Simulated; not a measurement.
# Si2Os2Ho, PBE +U: a self-consistent calculation at fixed positions

Program: an electronic-structure code (development build), plane waves with its own PAW datasets. The cell is strained, with displaced atoms. It was generated, and needn't be a real material.

## Input

Lengths are in Å, energies in eV and positions fractional. Keys for the starting density, mixing and convergence are left out.

```yaml
crystal:
  lattice:
    - [0.031039, 4.100259, -0.025188]
    - [4.192361, 0.031039, 0.020383]
    - [2.087814, 2.095165, -4.965015]
  atoms:
    - { symbol: Si, position: [0.39436, 0.388367, 0.231899] }
    - { symbol: Si, position: [0.607659, 0.621268, 0.753387] }
    - { symbol: Os, position: [0.764559, 0.245864, 0.500046], spin: -0.1 }
    - { symbol: Os, position: [0.25112, 0.762446, 0.497968], spin: -0.1 }
    - { symbol: Ho, position: [0.98507, 0.998553, 0.000733], spin: -6.92 }
kpoints:
  mp_grid: { grid: [5, 5, 4], shift: [0.0, 0.5, 0.0] }
magnetization:
  spin_polarized: true
scf:
  occupations: { method: fermi_dirac, width: 0.0452 }
  lower_state_search: "off"
hamiltonian:
  pseudopotentials: { kind: paw }
  xc: pbe
  hubbard:
    projectors: atomic
    sites: [{ species: Ho, l: f, u: 7.31, j: 0.61 }]
basis:
  ecutwfc: 420
```

## Result

- Free energy: -35363.4518 eV per cell, -7072.6904 eV per atom (its zero depends on the PAW datasets)
- Valence electrons: 61
- Spin: collinear
- Total spin moment of the cell: about -4.1 μB

Electrons near each atom are the smooth valence density's integral over a sphere (radii in Å: Si 1.40, Os 1.40, Ho 1.40). The spheres may overlap, only waves up to 11 Å⁻¹ are summed, and the values aren't ionic charges. The spin moments are the program's own, from other spheres that don't overlap.

| Atom | Electrons | Spin moment, μB |
|---|---|---|
| Si 1 | 3.96 | 0.00 |
| Si 2 | 4.05 | 0.00 |
| Os 3 | 15.03 | 0.00 |
| Os 4 | 15.04 | 0.00 |
| Ho 5 | 18.73 | -4.06 |

Eigenvalues of the Hubbard occupation matrices (spin up; spin down):

- Ho 5 4f: 0.00 0.01 0.01 0.01 1.00 1.00 1.00; 1.00 1.00 1.00 1.00 1.00 1.00 1.00

Long-wave Fourier components of the smooth valence density, as its integral over the cell times exp(-iG·r), in electrons:

| h k l | d, Å | Re | Im |
|---|---|---|---|
| 0 0 1 | 4.962 | -8.19 | -0.22 |
| 0 1 0 | 3.875 | 13.9 | 0.20 |
| 0 1 1 | 3.848 | 11.8 | 0.05 |
| 1 0 1 | 3.805 | 11.8 | 1.33 |
| 1 0 0 | 3.773 | 13.4 | 1.42 |
| 1 1 1 | 2.953 | -2.65 | 2.59 |
| 1 -1 0 | 2.909 | -2.53 | 1.58 |
| 0 1 -1 | 2.609 | 11.9 | 0.13 |
| 1 0 2 | 2.590 | 13.6 | 1.06 |
| 0 1 2 | 2.584 | 13.4 | 0.04 |
| 1 0 -1 | 2.559 | 11.9 | 1.16 |
| 1 1 2 | 2.540 | 26.5 | 0.15 |
| 1 1 0 | 2.536 | 26.6 | 0.06 |
| 1 -1 1 | 2.527 | 26.3 | 0.68 |

This state isn't known to be the ground state. An open f shell has many self-consistent states, and a run often ends in a higher one.
